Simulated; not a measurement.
# Zr2Cr4, PBE: a self-consistent calculation at fixed positions

Program: an electronic-structure code (development build), plane waves with its own PAW datasets. The cell is a known structure type with other elements put in, at an estimated volume. It was generated, and needn't be a real material.

## Input

Lengths are in Å, energies in eV and positions fractional. Keys for the starting density, mixing and convergence are left out.

```yaml
crystal:
  lattice:
    - [0.0, 3.589707, 3.589707]
    - [3.589707, 0.0, 3.589707]
    - [3.589707, 3.589707, 0.0]
  atoms:
    - { symbol: Zr, position: [0.0, 0.0, 0.0] }
    - { symbol: Zr, position: [0.25, 0.25, 0.25] }
    - { symbol: Cr, position: [0.625, 0.625, 0.625] }
    - { symbol: Cr, position: [0.125, 0.625, 0.625] }
    - { symbol: Cr, position: [0.625, 0.625, 0.125] }
    - { symbol: Cr, position: [0.625, 0.125, 0.625] }
kpoints:
  mp_grid: { grid: [4, 4, 4], shift: [0.0, 0.0, 0.0] }
magnetization:
  spin_polarized: false
scf:
  occupations: { method: fermi_dirac }
  lower_state_search: "off"
hamiltonian:
  pseudopotentials: { kind: paw }
  xc: pbe
basis:
  ecutwfc: 420
```

## Result

- Free energy: -21878.9871 eV per cell, -3646.4979 eV per atom (its zero depends on the PAW datasets)
- Energy extrapolated to zero smearing: -21878.9314 eV per cell
- Valence electrons: 80
- k-points at the start of the run: 8
- Spin: not polarised

Electrons near each atom are the smooth valence density's integral over a sphere (radii in Å: Zr 1.40, Cr 1.40). The spheres may overlap, only waves up to 11 Å⁻¹ are summed, and the values aren't ionic charges.

| Atom | Electrons |
|---|---|
| Zr 1 | 10.14 |
| Zr 2 | 10.14 |
| Cr 3 | 13.69 |
| Cr 4 | 13.69 |
| Cr 5 | 13.69 |
| Cr 6 | 13.69 |

Long-wave Fourier components of the smooth valence density, as its integral over the cell times exp(-iG·r), in electrons:

| h k l | d, Å | Re | Im |
|---|---|---|---|
| 0 0 1 | 4.145 | -7.77 | 7.77 |
| 0 1 0 | 4.145 | -7.77 | 7.77 |
| 1 0 0 | 4.145 | -7.77 | 7.77 |
| 1 1 1 | 4.145 | -7.77 | -7.77 |
| 0 1 -1 | 2.538 | 9.46 | 0.00 |
| 1 0 -1 | 2.538 | 9.46 | 0.00 |
| 1 1 2 | 2.538 | 9.46 | 0.00 |
| 1 2 1 | 2.538 | 9.46 | 0.00 |
| 1 -1 0 | 2.538 | 9.46 | 0.00 |
| 2 1 1 | 2.538 | 9.46 | 0.00 |
| 0 1 2 | 2.165 | 13.7 | 13.7 |
| 0 2 1 | 2.165 | 13.7 | 13.7 |
| 1 0 2 | 2.165 | 13.7 | 13.7 |
| 1 1 -1 | 2.165 | 13.7 | -13.7 |

This state isn't known to be the ground state.
